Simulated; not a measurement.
# BaReAg2S4, PBE with spin-orbit coupling: a self-consistent calculation at fixed positions

Program: an electronic-structure code (development build), plane waves with its own PAW datasets. The cell is a known structure type with other elements put in, at an estimated volume. It was generated, and needn't be a real material.

## Input

Lengths are in Å, energies in eV and positions fractional. Keys for the starting density, mixing and convergence are left out.

```yaml
crystal:
  lattice:
    - [-3.467265, 3.948897, 3.334451]
    - [3.467265, -3.948897, 3.334451]
    - [3.467265, 3.948897, -3.334451]
  atoms:
    - { symbol: Ba, position: [0.0, 0.0, 0.0] }
    - { symbol: Re, position: [0.5, 0.0, 0.5], spin: 2, spin_axis: [0.55711, 0.63449, -0.53577] }
    - { symbol: Ag, position: [0.2041, 0.5, 0.7041] }
    - { symbol: Ag, position: [0.7959, 0.5, 0.2959] }
    - { symbol: S, position: [0.5335, 0.3959, 0.5262] }
    - { symbol: S, position: [0.8697, 0.0073, 0.4738] }
    - { symbol: S, position: [0.4665, 0.9927, 0.8624] }
    - { symbol: S, position: [0.1303, 0.6041, 0.1376] }
kpoints:
  mp_grid: { grid: [4, 4, 4], shift: [0.5, 0.5, 0.5] }
magnetization:
  noncollinear: true
  spin_orbit: true
scf:
  occupations: { method: fermi_dirac }
hamiltonian:
  pseudopotentials: { kind: paw_fr }
  xc: pbe
basis:
  ecutwfc: 420
```

## Result

- Free energy: -35647.4079 eV per cell, -4455.9260 eV per atom (its zero depends on the PAW datasets)
- Energy extrapolated to zero smearing: -35647.3310 eV per cell
- Valence electrons: 87
- k-points at the start of the run: 64
- Spin: spinor wavefunctions
- Total spin moment of the cell: about (0.0, 0.2, 0.0) μB

Electrons near each atom are the smooth valence density's integral over a sphere (radii in Å: Ba 1.40, Re 1.40, Ag 1.40, S 1.32). The spheres may overlap, only waves up to 11 Å⁻¹ are summed, and the values aren't ionic charges. The spin moments are the program's own, under a smooth weight round each atom that overlaps its neighbours', so an atom can show some of a neighbour's spin and they needn't add up to the total.

| Atom | Electrons | Spin moment (x, y, z), μB |
|---|---|---|
| Ba 1 | 7.36 | 0.00, 0.00, 0.00 |
| Re 2 | 13.70 | 0.01, 0.12, -0.01 |
| Ag 3 | 18.09 | 0.00, 0.00, 0.00 |
| Ag 4 | 18.09 | 0.00, 0.00, 0.00 |
| S 5 | 5.45 | 0.00, 0.01, 0.00 |
| S 6 | 5.45 | 0.00, 0.01, 0.00 |
| S 7 | 5.45 | 0.00, 0.01, 0.00 |
| S 8 | 5.45 | 0.00, 0.01, 0.00 |

Long-wave Fourier components of the smooth valence density, as its integral over the cell times exp(-iG·r), in electrons:

| h k l | d, Å | Re | Im |
|---|---|---|---|
| 0 0 1 | 5.211 | -17.8 | 0.00 |
| 1 -1 0 | 5.211 | -17.8 | 0.00 |
| 0 1 -1 | 5.095 | 1.23 | 0.00 |
| 1 0 0 | 5.095 | 1.23 | 0.00 |
| 0 1 0 | 4.807 | -12.3 | 0.00 |
| 1 0 -1 | 4.807 | -12.3 | 0.00 |
| 1 -1 1 | 3.949 | -17.1 | 0.00 |
| 1 -1 -1 | 3.467 | 31.4 | 0.00 |
| 1 1 -1 | 3.334 | 30.1 | 0.00 |
| 0 1 -2 | 3.051 | 32.6 | -8.35 |
| 1 0 1 | 3.051 | 32.6 | -8.35 |
| 1 -2 1 | 3.051 | 32.6 | -8.35 |
| 2 -1 0 | 3.051 | 32.6 | 8.35 |
| 0 1 1 | 2.866 | 3.39 | 5.27 |

This state isn't known to be the ground state.
